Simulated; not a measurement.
# B2W4, a composed functional: a self-consistent calculation at fixed positions

Program: an electronic-structure code (development build), plane waves with its own PAW datasets. The cell matches entry 1511333 of the Crystallography Open Database, at 1.020 times its volume per atom.

## Input

Lengths are in Å, energies in eV and positions fractional. Keys for the starting density, mixing and convergence are left out.

```yaml
crystal:
  lattice:
    - [-2.80194853, 2.80194853, 2.38729236]
    - [2.80194853, -2.80194853, 2.38729236]
    - [2.80194853, 2.80194853, -2.38729236]
  atoms:
    - { symbol: B, position: [0.25, 0.25, 0.0] }
    - { symbol: B, position: [0.75, 0.75, 0.0] }
    - { symbol: W, position: [0.6692, 0.1692, 0.8384] }
    - { symbol: W, position: [0.1692, 0.3308, 0.5] }
    - { symbol: W, position: [0.3308, 0.8308, 0.1616] }
    - { symbol: W, position: [0.8308, 0.6692, 0.5] }
kpoints:
  mp_grid: { grid: [5, 5, 5], shift: [0.5, 0.5, 0.5] }
magnetization:
  spin_polarized: false
scf:
  occupations: { method: fermi_dirac }
  lower_state_search: "off"
hamiltonian:
  pseudopotentials: { kind: paw }
  xc: { exchange: r2scan, correlation: pbesol }
basis:
  ecutwfc: 500
```

## Result

- Free energy: -41954.4985 eV per cell, -6992.4164 eV per atom (its zero depends on the PAW datasets)
- Energy extrapolated to zero smearing: -41954.4479 eV per cell
- Valence electrons: 62
- k-points at the start of the run: 18
- Spin: not polarised

Electrons near each atom are the smooth valence density's integral over a sphere (radii in Å: B 1.15, W 1.40). The spheres may overlap, only waves up to 11 Å⁻¹ are summed, and the values aren't ionic charges.

| Atom | Electrons |
|---|---|
| B 1 | 3.08 |
| B 2 | 3.08 |
| W 3 | 12.71 |
| W 4 | 12.71 |
| W 5 | 12.71 |
| W 6 | 12.71 |

Long-wave Fourier components of the smooth valence density, as its integral over the cell times exp(-iG·r), in electrons:

| h k l | d, Å | Re | Im |
|---|---|---|---|
| 0 0 1 | 3.963 | -5.22 | 0.00 |
| 1 -1 0 | 3.963 | -5.22 | 0.00 |
| 1 -1 1 | 2.802 | -11.8 | 0.00 |
| 1 -1 -1 | 2.802 | -11.8 | 0.00 |
| 1 1 -1 | 2.387 | 19.6 | 0.00 |
| 0 1 1 | 2.219 | 14.0 | 0.00 |
| 0 1 -2 | 2.219 | -14.0 | 0.00 |
| 1 0 1 | 2.219 | -14.0 | 0.00 |
| 1 0 -2 | 2.219 | 14.0 | 0.00 |
| 1 -2 0 | 2.219 | -14.0 | 0.00 |
| 1 -2 1 | 2.219 | 14.0 | 0.00 |
| 2 -1 0 | 2.219 | 14.0 | 0.00 |
| 2 -1 -1 | 2.219 | -14.0 | 0.00 |
| 0 2 -1 | 2.045 | -5.02 | 0.00 |

This state isn't known to be the ground state.
